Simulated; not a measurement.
# H4S2Al2Li2Si2, r2SCAN: a self-consistent calculation at fixed positions

Program: an electronic-structure code (development build), plane waves with its own PAW datasets. The cell is a stack of two films. It was generated, and needn't be a real material.

## Input

Lengths are in Å, energies in eV and positions fractional. Keys for the starting density, mixing and convergence are left out.

```yaml
crystal:
  lattice:
    - [4.256524, -0.014737, -0.030083]
    - [0.014737, -4.132437, 0.060878]
    - [-0.0881, -0.178285, 12.225945]
  atoms:
    - { symbol: H, position: [0.676591, 0.711938, 0.180357] }
    - { symbol: H, position: [0.199509, 0.277136, 0.391514] }
    - { symbol: H, position: [0.221231, 0.275079, 0.16386] }
    - { symbol: H, position: [0.630591, 0.74537, 0.399659] }
    - { symbol: S, position: [0.718702, 0.26266, 0.04595] }
    - { symbol: S, position: [0.198985, 0.770811, 0.268948] }
    - { symbol: Al, position: [0.105357, 0.366633, 0.557181] }
    - { symbol: Al, position: [0.614599, 0.826499, 0.80946] }
    - { symbol: Li, position: [0.559194, 0.852621, 0.557412] }
    - { symbol: Li, position: [0.103726, 0.314836, 0.805014] }
    - { symbol: Si, position: [0.609491, 0.354569, 0.691711] }
    - { symbol: Si, position: [0.125913, 0.84771, 0.940602] }
kpoints:
  mp_grid: { grid: [4, 4, 2], shift: [0.5, 0.0, 0.0] }
magnetization:
  spin_polarized: false
scf:
  occupations: { method: fermi_dirac, width: 0.0324 }
  lower_state_search: "off"
hamiltonian:
  pseudopotentials: { kind: paw }
  xc: r2scan
basis:
  ecutwfc: 500
```

## Result

- Free energy: -4634.5482 eV per cell, -386.2123 eV per atom (its zero depends on the PAW datasets)
- Energy extrapolated to zero smearing: -4634.5383 eV per cell
- Valence electrons: 36
- k-points at the start of the run: 16
- Spin: not polarised

Electrons near each atom are the smooth valence density's integral over a sphere (radii in Å: H 0.66, S 1.32, Al 1.40, Li 1.40, Si 1.40). The spheres may overlap, only waves up to 11 Å⁻¹ are summed, and the values aren't ionic charges.

| Atom | Electrons |
|---|---|
| H 1 | 0.39 |
| H 2 | 0.48 |
| H 3 | 0.38 |
| H 4 | 0.48 |
| S 5 | 4.89 |
| S 6 | 4.78 |
| Al 7 | 1.74 |
| Al 8 | 2.04 |
| Li 9 | 2.68 |
| Li 10 | 2.83 |
| Si 11 | 3.38 |
| Si 12 | 2.84 |

Long-wave Fourier components of the smooth valence density, as its integral over the cell times exp(-iG·r), in electrons:

| h k l | d, Å | Re | Im |
|---|---|---|---|
| 0 0 1 | 12.221 | 3.03 | 1.70 |
| 0 0 2 | 6.111 | -1.35 | -1.16 |
| 1 0 0 | 4.256 | -0.62 | -0.46 |
| 0 1 0 | 4.131 | -0.18 | -0.19 |
| 0 0 3 | 4.074 | 1.24 | 1.30 |
| 1 0 -1 | 4.037 | 5.30 | 3.27 |
| 1 0 1 | 4.001 | -0.39 | 0.86 |
| 0 1 1 | 3.949 | 4.47 | -4.12 |
| 0 1 -1 | 3.879 | -3.52 | -2.36 |
| 1 0 -2 | 3.516 | -5.93 | 1.37 |
| 0 1 2 | 3.470 | -1.27 | -1.39 |
| 1 0 2 | 3.469 | 2.67 | 8.09 |
| 0 1 -2 | 3.377 | 4.21 | -2.90 |
| 0 0 4 | 3.055 | 2.56 | -4.15 |

This state isn't known to be the ground state.
